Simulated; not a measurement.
# Ir2Se6, PBEsol: a self-consistent calculation at fixed positions

Program: an electronic-structure code (development build), plane waves with its own PAW datasets. The cell is a known structure type with other elements put in, at an estimated volume. It was generated, and needn't be a real material.

## Input

Lengths are in Å, energies in eV and positions fractional. Keys for the starting density, mixing and convergence are left out.

```yaml
crystal:
  lattice:
    - [0.0, -3.447058, 5.080039]
    - [2.793311, -2.019791, -5.080039]
    - [3.95298, 2.019791, 5.080039]
  atoms:
    - { symbol: Ir, position: [0.0, 0.0, 0.0] }
    - { symbol: Ir, position: [0.5, 0.5, 0.5] }
    - { symbol: Se, position: [0.417, 0.917, 0.75] }
    - { symbol: Se, position: [0.083, 0.25, 0.75] }
    - { symbol: Se, position: [0.75, 0.583, 0.75] }
    - { symbol: Se, position: [0.583, 0.083, 0.25] }
    - { symbol: Se, position: [0.917, 0.75, 0.25] }
    - { symbol: Se, position: [0.25, 0.417, 0.25] }
kpoints:
  mp_grid: { grid: [4, 4, 3], shift: [0.5, 0.5, 0.5] }
magnetization:
  spin_polarized: false
scf:
  occupations: { method: cold, width: 0.2882 }
  lower_state_search: "off"
hamiltonian:
  pseudopotentials: { kind: paw }
  xc: pbesol
basis:
  ecutwfc: 420
```

## Result

- Free energy: -56142.9501 eV per cell, -7017.8688 eV per atom (its zero depends on the PAW datasets)
- Energy extrapolated to zero smearing: -56142.9526 eV per cell
- Valence electrons: 130
- k-points at the start of the run: 16
- Spin: not polarised

Electrons near each atom are the smooth valence density's integral over a sphere (radii in Å: Ir 1.40, Se 1.40). The spheres may overlap, only waves up to 11 Å⁻¹ are summed, and the values aren't ionic charges.

| Atom | Electrons |
|---|---|
| Ir 1 | 16.03 |
| Ir 2 | 16.03 |
| Se 3 | 14.86 |
| Se 4 | 14.86 |
| Se 5 | 14.86 |
| Se 6 | 14.86 |
| Se 7 | 14.86 |
| Se 8 | 14.86 |

Long-wave Fourier components of the smooth valence density, as its integral over the cell times exp(-iG·r), in electrons:

| h k l | d, Å | Re | Im |
|---|---|---|---|
| 1 0 1 | 4.524 | 26.1 | 0.00 |
| 0 1 -1 | 4.524 | 26.1 | 0.00 |
| 1 -1 0 | 4.524 | 26.1 | 0.00 |
| 0 1 1 | 3.346 | 21.9 | 0.00 |
| 1 0 -1 | 3.346 | 21.9 | 0.00 |
| 1 -1 2 | 3.346 | 21.9 | 0.00 |
| 1 1 0 | 3.070 | -12.6 | 0.00 |
| 1 -2 1 | 3.070 | -12.6 | 0.00 |
| 2 -1 1 | 3.070 | -12.6 | 0.00 |
| 0 0 2 | 2.870 | -44.1 | 0.00 |
| 2 -1 2 | 2.707 | -52.2 | 0.00 |
| 1 1 1 | 2.707 | 52.2 | 0.00 |
| 1 1 -1 | 2.707 | -52.2 | 0.00 |
| 1 -2 2 | 2.707 | 52.2 | 0.00 |

This state isn't known to be the ground state.
